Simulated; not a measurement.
# Al2Se6S, r2SCAN: a self-consistent calculation at fixed positions

Program: an electronic-structure code (development build), plane waves with its own PAW datasets. The cell is a crystal's, with a point defect. It was generated, and needn't be a real material.

## Input

Lengths are in Å, energies in eV and positions fractional. Keys for the starting density, mixing and convergence are left out.

```yaml
crystal:
  lattice:
    - [-2.523492, 8.017988, 5.218979]
    - [5.351557, 0.067325, 0.052948]
    - [2.658142, 2.596398, -5.031416]
  atoms:
    - { symbol: Al, position: [0.019872, 0.02289, 0.006178] }
    - { symbol: Al, position: [0.498648, 0.994961, 0.472636] }
    - { symbol: Se, position: [0.226225, 0.45944, 0.295112] }
    - { symbol: Se, position: [0.747331, 0.499405, 0.771954] }
    - { symbol: Se, position: [0.097786, 0.720607, 0.608626] }
    - { symbol: Se, position: [0.613838, 0.777302, 0.075094] }
    - { symbol: Se, position: [0.383901, 0.221217, 0.847048] }
    - { symbol: Se, position: [0.8694, 0.249881, 0.398219] }
    - { symbol: S, position: [0.778786, 0.042201, 0.811468] }
kpoints:
  mp_grid: { grid: [2, 4, 3], shift: [0.5, 0.5, 0.5] }
magnetization:
  spin_polarized: false
scf:
  occupations: { method: gaussian, width: 0.0107 }
  lower_state_search: "off"
hamiltonian:
  pseudopotentials: { kind: paw }
  xc: r2scan
basis:
  ecutwfc: 500
```

## Result

- Free energy: -34846.3577 eV per cell, -3871.8175 eV per atom (its zero depends on the PAW datasets)
- Energy extrapolated to zero smearing: -34846.3569 eV per cell
- Valence electrons: 108
- k-points at the start of the run: 12
- Spin: not polarised

Electrons near each atom are the smooth valence density's integral over a sphere (radii in Å: Al 1.40, Se 1.40, S 1.32). The spheres may overlap, only waves up to 11 Å⁻¹ are summed, and the values aren't ionic charges.

| Atom | Electrons |
|---|---|
| Al 1 | 1.47 |
| Al 2 | 1.41 |
| Se 3 | 14.51 |
| Se 4 | 14.68 |
| Se 5 | 14.50 |
| Se 6 | 14.75 |
| Se 7 | 14.52 |
| Se 8 | 14.63 |
| S 9 | 5.26 |

Long-wave Fourier components of the smooth valence density, as its integral over the cell times exp(-iG·r), in electrons:

| h k l | d, Å | Re | Im |
|---|---|---|---|
| 1 0 0 | 9.550 | 2.97 | 7.38 |
| 0 0 1 | 5.637 | -1.87 | 9.95 |
| 1 0 -1 | 5.102 | -20.9 | 11.5 |
| 0 1 0 | 4.776 | -17.6 | -4.92 |
| 2 0 0 | 4.775 | -20.7 | -2.41 |
| 1 -1 -1 | 4.701 | -20.7 | -1.46 |
| 0 1 1 | 4.660 | 6.89 | 6.95 |
| 1 0 1 | 4.640 | -35.9 | 4.20 |
| 1 -1 0 | 4.609 | -4.21 | 3.80 |
| 1 1 0 | 3.999 | -8.39 | 4.55 |
| 2 -1 -1 | 3.881 | 3.20 | 8.57 |
| 2 0 -1 | 3.855 | 5.37 | -3.10 |
| 1 1 1 | 3.814 | -23.3 | -7.85 |
| 2 -1 0 | 3.721 | -24.8 | -1.80 |

This state isn't known to be the ground state.
